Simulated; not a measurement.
# CsHgN3O6, PBE: a self-consistent calculation at fixed positions

Program: an electronic-structure code (development build), plane waves with its own PAW datasets. The cell is disordered. It was generated, and needn't be a real material.

## Input

Lengths are in Å, energies in eV and positions fractional. Keys for the starting density, mixing and convergence are left out.

```yaml
crystal:
  lattice:
    - [5.865744, -0.525741, 1.211853]
    - [0.404167, 5.08485, 0.409192]
    - [0.456317, -0.526234, 5.810773]
  atoms:
    - { symbol: Cs, position: [0.364292, 0.859943, 0.494864] }
    - { symbol: Hg, position: [0.341938, 0.316346, 0.026088] }
    - { symbol: "N", position: [0.703341, 0.067766, 0.971446] }
    - { symbol: "N", position: [0.872822, 0.726497, 0.861639] }
    - { symbol: "N", position: [0.874269, 0.620485, 0.192337] }
    - { symbol: O, position: [0.026403, 0.384724, 0.385355] }
    - { symbol: O, position: [0.53407, 0.729586, 0.944691] }
    - { symbol: O, position: [0.062394, 0.4014, 0.811182] }
    - { symbol: O, position: [0.725681, 0.399385, 0.766412] }
    - { symbol: O, position: [0.695564, 0.355697, 0.415315] }
    - { symbol: O, position: [0.839231, 0.062742, 0.618638] }
kpoints:
  mp_grid: { grid: [3, 4, 3], shift: [0.5, 0.0, 0.5] }
magnetization:
  spin_polarized: false
scf:
  occupations: { method: fermi_dirac }
  lower_state_search: "off"
hamiltonian:
  pseudopotentials: { kind: paw }
  xc: pbe
basis:
  ecutwfc: 420
```

## Result

- Free energy: -24006.5329 eV per cell, -2182.4121 eV per atom (its zero depends on the PAW datasets)
- Energy extrapolated to zero smearing: -24006.4027 eV per cell
- Valence electrons: 80
- k-points at the start of the run: 19
- Spin: not polarised

Electrons near each atom are the smooth valence density's integral over a sphere (radii in Å: Cs 1.40, Hg 1.40, N 1.02, O 0.95). The spheres may overlap, only waves up to 11 Å⁻¹ are summed, and the values aren't ionic charges.

| Atom | Electrons |
|---|---|
| Cs 1 | 6.70 |
| Hg 2 | 18.39 |
| N 3 | 4.17 |
| N 4 | 4.16 |
| N 5 | 4.11 |
| O 6 | 5.22 |
| O 7 | 5.31 |
| O 8 | 5.27 |
| O 9 | 5.21 |
| O 10 | 5.20 |
| O 11 | 5.20 |

Long-wave Fourier components of the smooth valence density, as its integral over the cell times exp(-iG·r), in electrons:

| h k l | d, Å | Re | Im |
|---|---|---|---|
| 1 0 0 | 5.765 | -3.34 | 4.54 |
| 0 0 1 | 5.611 | 14.1 | 6.70 |
| 0 1 0 | 5.117 | -14.5 | -16.1 |
| 1 0 1 | 4.752 | -18.1 | -6.26 |
| 1 1 0 | 3.842 | -10.9 | 2.94 |
| 1 -1 0 | 3.812 | 1.75 | 3.06 |
| 0 1 -1 | 3.792 | -5.85 | -7.32 |
| 0 1 1 | 3.770 | -8.24 | -1.90 |
| 1 0 -1 | 3.549 | -3.97 | -10.1 |
| 1 1 1 | 3.485 | -14.9 | 20.2 |
| 1 -1 1 | 3.480 | 14.6 | -1.14 |
| 1 1 -1 | 2.928 | -15.2 | 9.63 |
| 2 0 1 | 2.924 | 1.13 | 5.74 |
| 1 -1 -1 | 2.905 | 22.6 | 0.89 |

This state isn't known to be the ground state.
